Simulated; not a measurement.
# FeOs, PBE: a self-consistent calculation at fixed positions

Program: an electronic-structure code (development build), plane waves with its own PAW datasets. The cell is a known structure type with other elements put in, then strained and with its atoms displaced. It was generated, and needn't be a real material.

## Input

Lengths are in Å, energies in eV and positions fractional. Keys for the starting density, mixing and convergence are left out.

```yaml
crystal:
  lattice:
    - [2.670111, -0.003611, 0.000554]
    - [-0.003611, 2.662522, -0.000385]
    - [0.000554, -0.000385, 2.668056]
  atoms:
    - { symbol: Fe, position: [0.034735, 0.993363, 0.000988] }
    - { symbol: Os, position: [0.549736, 0.452004, 0.524776] }
kpoints:
  mp_grid: { grid: [7, 7, 7], shift: [0.0, 0.5, 0.5] }
magnetization:
  spin_polarized: false
scf:
  occupations: { method: cold, width: 0.019 }
  lower_state_search: "off"
hamiltonian:
  pseudopotentials: { kind: paw }
  xc: pbe
basis:
  ecutwfc: 420
```

## Result

- Free energy: -15861.3025 eV per cell, -7930.6512 eV per atom (its zero depends on the PAW datasets)
- Energy extrapolated to zero smearing: -15861.3025 eV per cell
- Valence electrons: 32
- k-points at the start of the run: 172
- Spin: not polarised

Electrons near each atom are the smooth valence density's integral over a sphere (radii in Å: Fe 1.40, Os 1.40). The spheres may overlap, only waves up to 11 Å⁻¹ are summed, and the values aren't ionic charges.

| Atom | Electrons |
|---|---|
| Fe 1 | 18.14 |
| Os 2 | 16.24 |

Long-wave Fourier components of the smooth valence density, as its integral over the cell times exp(-iG·r), in electrons:

| h k l | d, Å | Re | Im |
|---|---|---|---|
| 1 0 0 | 2.670 | 2.87 | 0.15 |
| 0 0 1 | 2.668 | 2.83 | 1.19 |
| 0 1 0 | 2.663 | 3.09 | -1.96 |
| 1 -1 0 | 1.888 | 11.4 | -4.64 |
| 1 0 1 | 1.888 | 11.8 | -3.80 |
| 1 0 -1 | 1.887 | 12.2 | -2.37 |
| 0 1 -1 | 1.885 | 11.9 | 2.37 |
| 0 1 1 | 1.884 | 12.4 | 0.93 |
| 1 1 0 | 1.883 | 12.3 | -1.44 |
| 1 -1 1 | 1.542 | 3.91 | 0.32 |
| 1 -1 -1 | 1.541 | 3.43 | -0.31 |
| 1 1 1 | 1.538 | 3.28 | -0.65 |
| 1 1 -1 | 1.538 | 3.28 | -1.43 |
| 2 0 0 | 1.335 | 5.80 | -3.05 |

This state isn't known to be the ground state.
